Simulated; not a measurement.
# CEr, PBE: a self-consistent calculation at fixed positions

Program: an electronic-structure code (development build), plane waves with its own PAW datasets. The cell is a known structure type with other elements put in, then strained and with its atoms displaced. It was generated, and needn't be a real material.

## Input

Lengths are in Å, energies in eV and positions fractional. Keys for the starting density, mixing and convergence are left out.

```yaml
crystal:
  lattice:
    - [2.959887, -0.006006, -0.003235]
    - [-0.006006, 2.967904, -0.000571]
    - [-0.004199, -0.000741, 3.856136]
  atoms:
    - { symbol: C, position: [0.021422, 0.017515, 0.977507] }
    - { symbol: Er, position: [0.537385, 0.47025, 0.448331] }
kpoints:
  mp_grid: { grid: [6, 6, 5], shift: [0.0, 0.5, 0.0] }
magnetization:
  spin_polarized: false
scf:
  occupations: { method: fermi_dirac }
  lower_state_search: "off"
hamiltonian:
  pseudopotentials: { kind: paw }
  xc: pbe
basis:
  ecutwfc: 420
```

## Result

- Free energy: -12335.1213 eV per cell, -6167.5606 eV per atom (its zero depends on the PAW datasets)
- Energy extrapolated to zero smearing: -12334.8807 eV per cell
- Valence electrons: 26
- k-points at the start of the run: 90
- Spin: not polarised

Electrons near each atom are the smooth valence density's integral over a sphere (radii in Å: C 1.06, Er 1.40). The spheres may overlap, only waves up to 11 Å⁻¹ are summed, and the values aren't ionic charges.

| Atom | Electrons |
|---|---|
| C 1 | 3.28 |
| Er 2 | 20.08 |

Long-wave Fourier components of the smooth valence density, as its integral over the cell times exp(-iG·r), in electrons:

| h k l | d, Å | Re | Im |
|---|---|---|---|
| 0 0 1 | 3.856 | -12.9 | -4.92 |
| 0 1 0 | 2.968 | -11.9 | -2.96 |
| 1 0 0 | 2.960 | -11.7 | 3.05 |
| 0 1 -1 | 2.352 | 13.5 | -2.04 |
| 0 1 1 | 2.352 | 12.1 | 5.95 |
| 1 0 -1 | 2.350 | 11.7 | -6.83 |
| 1 0 1 | 2.345 | 13.6 | 1.08 |
| 1 -1 0 | 2.100 | 11.2 | -4.46 |
| 1 1 0 | 2.091 | 12.0 | -0.83 |
| 0 0 2 | 1.928 | 8.60 | 6.15 |
| 1 -1 -1 | 1.845 | -6.05 | 6.21 |
| 1 -1 1 | 1.843 | -8.46 | 1.01 |
| 1 1 -1 | 1.840 | -7.91 | 3.07 |
| 1 1 1 | 1.837 | -8.13 | -2.62 |

This state isn't known to be the ground state.
